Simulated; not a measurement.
# Yb2Os4H8, revPBE: a self-consistent calculation at fixed positions

Program: an electronic-structure code (development build), plane waves with its own PAW datasets. The cell is disordered. It was generated, and needn't be a real material.

## Input

Lengths are in Å, energies in eV and positions fractional. Keys for the starting density, mixing and convergence are left out.

```yaml
crystal:
  lattice:
    - [6.036275, -0.862332, 0.100214]
    - [0.061403, 5.152018, -1.078935]
    - [0.955408, -0.796828, 6.117975]
  atoms:
    - { symbol: Yb, position: [0.842956, 0.59941, 0.179118] }
    - { symbol: Yb, position: [0.08441, 0.008742, 0.632252] }
    - { symbol: Os, position: [0.248756, 0.26095, 0.143826] }
    - { symbol: Os, position: [0.640543, 0.968887, 0.975237] }
    - { symbol: Os, position: [0.302286, 0.571637, 0.835387] }
    - { symbol: Os, position: [0.794845, 0.473375, 0.629881] }
    - { symbol: H, position: [0.491258, 0.757852, 0.201153] }
    - { symbol: H, position: [0.579433, 0.460411, 0.926537] }
    - { symbol: H, position: [0.784026, 0.262452, 0.845826] }
    - { symbol: H, position: [0.569185, 0.904413, 0.546556] }
    - { symbol: H, position: [0.141228, 0.556248, 0.441152] }
    - { symbol: H, position: [0.68665, 0.185104, 0.328073] }
    - { symbol: H, position: [0.342969, 0.938093, 0.286394] }
    - { symbol: H, position: [0.16415, 0.887843, 0.188981] }
kpoints:
  mp_grid: { grid: [3, 4, 3], shift: [0.0, 0.0, 0.5] }
magnetization:
  spin_polarized: false
scf:
  occupations: { method: fermi_dirac, width: 0.0146 }
  lower_state_search: "off"
hamiltonian:
  pseudopotentials: { kind: paw }
  xc: revpbe
basis:
  ecutwfc: 420
```

## Result

- Free energy: -73297.8063 eV per cell, -5235.5576 eV per atom (its zero depends on the PAW datasets)
- Energy extrapolated to zero smearing: -73297.8003 eV per cell
- Valence electrons: 120
- k-points at the start of the run: 19
- Spin: not polarised

Electrons near each atom are the smooth valence density's integral over a sphere (radii in Å: Yb 1.40, Os 1.40, H 0.66). The spheres may overlap, only waves up to 11 Å⁻¹ are summed, and the values aren't ionic charges.

| Atom | Electrons |
|---|---|
| Yb 1 | 22.00 |
| Yb 2 | 21.98 |
| Os 3 | 14.35 |
| Os 4 | 14.47 |
| Os 5 | 14.39 |
| Os 6 | 14.45 |
| H 7 | 0.57 |
| H 8 | 0.56 |
| H 9 | 0.64 |
| H 10 | 0.49 |
| H 11 | 0.58 |
| H 12 | 0.55 |
| H 13 | 0.56 |
| H 14 | 0.60 |

Long-wave Fourier components of the smooth valence density, as its integral over the cell times exp(-iG·r), in electrons:

| h k l | d, Å | Re | Im |
|---|---|---|---|
| 1 0 0 | 5.975 | 18.9 | 4.38 |
| 0 0 1 | 5.837 | 13.9 | 7.38 |
| 0 1 0 | 4.966 | -7.89 | 4.50 |
| 1 0 1 | 4.537 | -8.16 | 3.28 |
| 0 1 -1 | 4.533 | -6.65 | -7.71 |
| 1 -1 1 | 3.990 | -19.0 | 18.1 |
| 1 -1 0 | 3.969 | 14.3 | -15.2 |
| 1 0 -1 | 3.889 | -27.8 | 1.19 |
| 1 1 0 | 3.685 | -13.3 | -12.9 |
| 1 1 -1 | 3.324 | -25.8 | -17.2 |
| 0 1 1 | 3.313 | -6.32 | 15.0 |
| 2 0 0 | 2.988 | -24.1 | 0.39 |
| 1 1 1 | 2.943 | -20.8 | 51.4 |
| 0 1 -2 | 2.943 | 23.7 | -1.85 |

This state isn't known to be the ground state.
